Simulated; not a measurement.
# Cu2Ga2S4, r2SCAN: a self-consistent calculation at fixed positions

Program: an electronic-structure code (development build), plane waves with its own PAW datasets. The cell is a crystal's, with a point defect. It was generated, and needn't be a real material.

## Input

Lengths are in Å, energies in eV and positions fractional. Keys for the starting density, mixing and convergence are left out.

```yaml
crystal:
  lattice:
    - [-0.177153, 5.672343, -0.033262]
    - [5.36687, -0.177153, -0.065161]
    - [2.658668, 2.780167, -5.274248]
  atoms:
    - { symbol: Cu, position: [0.981254, 0.965122, 0.003677] }
    - { symbol: Cu, position: [0.750397, 0.246505, 0.482915] }
    - { symbol: Ga, position: [0.506852, 0.546836, 0.997212] }
    - { symbol: S, position: [0.24169, 0.753101, 0.477325] }
    - { symbol: S, position: [0.318271, 0.40331, 0.772451] }
    - { symbol: Ga, position: [0.584131, 0.139366, 0.284675] }
    - { symbol: S, position: [0.85995, 0.854499, 0.765442] }
    - { symbol: S, position: [0.166592, 0.621809, 0.239991] }
kpoints:
  mp_grid: { grid: [4, 4, 4], shift: [0.5, 0.0, 0.0] }
magnetization:
  spin_polarized: false
scf:
  occupations: { method: gaussian, width: 0.1054 }
  lower_state_search: "off"
hamiltonian:
  pseudopotentials: { kind: paw }
  xc: r2scan
total_charge: -1
basis:
  ecutwfc: 500
```

## Result

- Free energy: -24456.5175 eV per cell, -3057.0647 eV per atom (its zero depends on the PAW datasets)
- Energy extrapolated to zero smearing: -24456.5056 eV per cell
- Valence electrons: 89
- k-points at the start of the run: 32
- Spin: not polarised

Electrons near each atom are the smooth valence density's integral over a sphere (radii in Å: Cu 1.40, Ga 1.40, S 1.32). The spheres may overlap, only waves up to 11 Å⁻¹ are summed, and the values aren't ionic charges.

| Atom | Electrons |
|---|---|
| Cu 1 | 18.58 |
| Cu 2 | 18.65 |
| Ga 3 | 12.81 |
| S 4 | 5.57 |
| S 5 | 5.35 |
| Ga 6 | 12.47 |
| S 7 | 5.72 |
| S 8 | 5.68 |

Long-wave Fourier components of the smooth valence density, as its integral over the cell times exp(-iG·r), in electrons:

| h k l | d, Å | Re | Im |
|---|---|---|---|
| 0 0 1 | 5.223 | 5.86 | -9.21 |
| 1 0 1 | 5.007 | 11.4 | -4.27 |
| 1 0 0 | 4.951 | -0.36 | 16.5 |
| 0 1 1 | 4.816 | -3.96 | 16.2 |
| 0 1 0 | 4.720 | 9.56 | -10.4 |
| 1 -1 0 | 4.023 | -0.07 | 0.36 |
| 1 1 1 | 3.772 | 11.9 | -2.71 |
| 1 -1 -1 | 3.202 | 47.8 | -17.1 |
| 1 -1 1 | 3.173 | 40.1 | 20.0 |
| 1 1 2 | 3.097 | 36.9 | -11.3 |
| 1 1 0 | 3.021 | 37.6 | 19.1 |
| 1 0 2 | 2.984 | 6.35 | 7.95 |
| 0 1 2 | 2.954 | 8.58 | -0.49 |
| 1 0 -1 | 2.949 | 3.24 | -17.6 |

This state isn't known to be the ground state.
